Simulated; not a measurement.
# Au2Rb2Se2, PBE: a self-consistent calculation at fixed positions

Program: an electronic-structure code (development build), plane waves with its own PAW datasets. The cell is strained, with displaced atoms. It was generated, and needn't be a real material.

## Input

Lengths are in Å, energies in eV and positions fractional. Keys for the starting density, mixing and convergence are left out.

```yaml
crystal:
  lattice:
    - [3.347759, 4.08478, -0.000852]
    - [3.393053, -4.121648, -0.03807]
    - [0.038704, -0.030125, -6.62574]
  atoms:
    - { symbol: Au, position: [0.016894, 0.00986, 0.977669] }
    - { symbol: Au, position: [0.990518, 0.000114, 0.496061] }
    - { symbol: Rb, position: [0.391138, 0.645687, 0.735338] }
    - { symbol: Rb, position: [0.619329, 0.36904, 0.26391] }
    - { symbol: Se, position: [0.776056, 0.150434, 0.770739] }
    - { symbol: Se, position: [0.221419, 0.770835, 0.218043] }
kpoints:
  mp_grid: { grid: [4, 4, 3], shift: [0.5, 0.0, 0.5] }
magnetization:
  spin_polarized: false
scf:
  occupations: { method: fermi_dirac }
  lower_state_search: "off"
hamiltonian:
  pseudopotentials: { kind: paw }
  xc: pbe
basis:
  ecutwfc: 420
```

## Result

- Free energy: -43774.5083 eV per cell, -7295.7514 eV per atom (its zero depends on the PAW datasets)
- Energy extrapolated to zero smearing: -43774.5083 eV per cell
- Valence electrons: 88
- k-points at the start of the run: 24
- Spin: not polarised

Electrons near each atom are the smooth valence density's integral over a sphere (radii in Å: Au 1.40, Rb 1.40, Se 1.40). The spheres may overlap, only waves up to 11 Å⁻¹ are summed, and the values aren't ionic charges.

| Atom | Electrons |
|---|---|
| Au 1 | 18.24 |
| Au 2 | 17.86 |
| Rb 3 | 7.49 |
| Rb 4 | 7.47 |
| Se 5 | 15.68 |
| Se 6 | 15.11 |

Long-wave Fourier components of the smooth valence density, as the integral over the cell of the density times exp(-iG·r), in electrons:

| h k l | d, Å | Re | Im |
|---|---|---|---|
| 0 0 1 | 6.625 | 3.35 | 2.09 |
| 0 1 0 | 5.237 | 33.5 | 1.96 |
| 1 0 0 | 5.181 | 26.7 | -0.40 |
| 0 1 1 | 4.138 | 16.1 | 8.17 |
| 1 -1 0 | 4.103 | 7.33 | 5.48 |
| 1 0 1 | 4.088 | -16.0 | -2.03 |
| 0 1 -1 | 4.079 | -12.5 | -7.60 |
| 1 0 -1 | 4.075 | 18.6 | -4.52 |
| 1 -1 -1 | 3.502 | 18.2 | -5.24 |
| 1 -1 1 | 3.474 | -25.0 | 3.19 |
| 1 1 0 | 3.370 | 56.7 | 3.59 |
| 0 0 2 | 3.313 | -6.36 | 2.56 |
| 1 1 1 | 3.018 | -0.37 | -1.56 |
| 1 1 -1 | 2.990 | 5.09 | -2.08 |

This state isn't known to be the ground state.
